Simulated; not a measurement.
# Na2N3P2, Hartree-Fock: a self-consistent calculation at fixed positions

Program: an electronic-structure code (development build), plane waves with its own PAW datasets. The cell is a crystal's, with a point defect. It was generated, and needn't be a real material.

## Input

Lengths are in Å, energies in eV and positions fractional. Keys for the starting density, mixing and convergence are left out.

```yaml
crystal:
  lattice:
    - [-2.55734, 2.497029, 3.55126]
    - [2.56261, -2.453841, 3.524235]
    - [2.523927, 2.420429, -3.520478]
  atoms:
    - { symbol: Na, position: [0.499564, 0.500538, 0.997228] }
    - { symbol: Na, position: [0.249973, 0.743932, 0.503921] }
    - { symbol: "N", position: [0.386507, 0.251407, 0.380937] }
    - { symbol: "N", position: [0.74957, 0.118335, 0.123645] }
    - { symbol: "N", position: [0.005837, 0.626771, 0.883072] }
    - { symbol: P, position: [0.001337, 0.007697, 0.003354] }
    - { symbol: P, position: [0.750329, 0.251181, 0.491435] }
kpoints:
  mp_grid: { grid: [3, 3, 3], shift: [0, 0, 0] }
magnetization:
  spin_polarized: false
scf:
  occupations: { method: fermi_dirac }
hamiltonian:
  pseudopotentials: { kind: paw }
  xc: hf
basis:
  ecutwfc: 420
```

## Result

The hybrid ran on the mesh above. Its free energy and density were then corrected to a 5×4×5 mesh, by adding the change that a PBE run showed between the two meshes.

- Free energy: -5570.9906 eV per cell, -795.8558 eV per atom (its zero depends on the PAW datasets)
- Valence electrons: 43
- k-points at the start of the run: 14
- Spin: not polarised

Electrons near each atom are the smooth valence density's integral over a sphere (radii in Å: Na 1.40, N 1.02, P 1.39). The spheres may overlap, only waves up to 11 Å⁻¹ are summed, and the values aren't ionic charges.

| Atom | Electrons |
|---|---|
| Na 1 | 8.36 |
| Na 2 | 8.38 |
| N 3 | 5.41 |
| N 4 | 5.42 |
| N 5 | 5.29 |
| P 6 | 6.44 |
| P 7 | 6.79 |

Long-wave Fourier components of the smooth valence density, as its integral over the cell times exp(-iG·r), in electrons:

| h k l | d, Å | Re | Im |
|---|---|---|---|
| 0 1 0 | 4.133 | -4.84 | 0.49 |
| 1 0 -1 | 4.127 | -0.67 | 4.68 |
| 1 0 0 | 4.061 | -3.70 | -3.47 |
| 0 1 -1 | 4.014 | 2.58 | 2.59 |
| 1 -1 0 | 3.559 | -2.95 | -2.13 |
| 1 1 -1 | 3.538 | -0.34 | 3.18 |
| 0 0 1 | 3.512 | 2.86 | -2.38 |
| 1 -1 -1 | 2.543 | 8.37 | 2.70 |
| 2 0 -1 | 2.519 | 12.0 | -6.52 |
| 1 1 0 | 2.505 | 12.5 | 7.22 |
| 0 2 -1 | 2.499 | 16.3 | -5.92 |
| 1 1 -2 | 2.480 | 15.7 | 6.53 |
| 1 -1 1 | 2.458 | 10.7 | 0.19 |
| 2 -1 -1 | 2.165 | -5.89 | -9.53 |

This state isn't known to be the ground state.
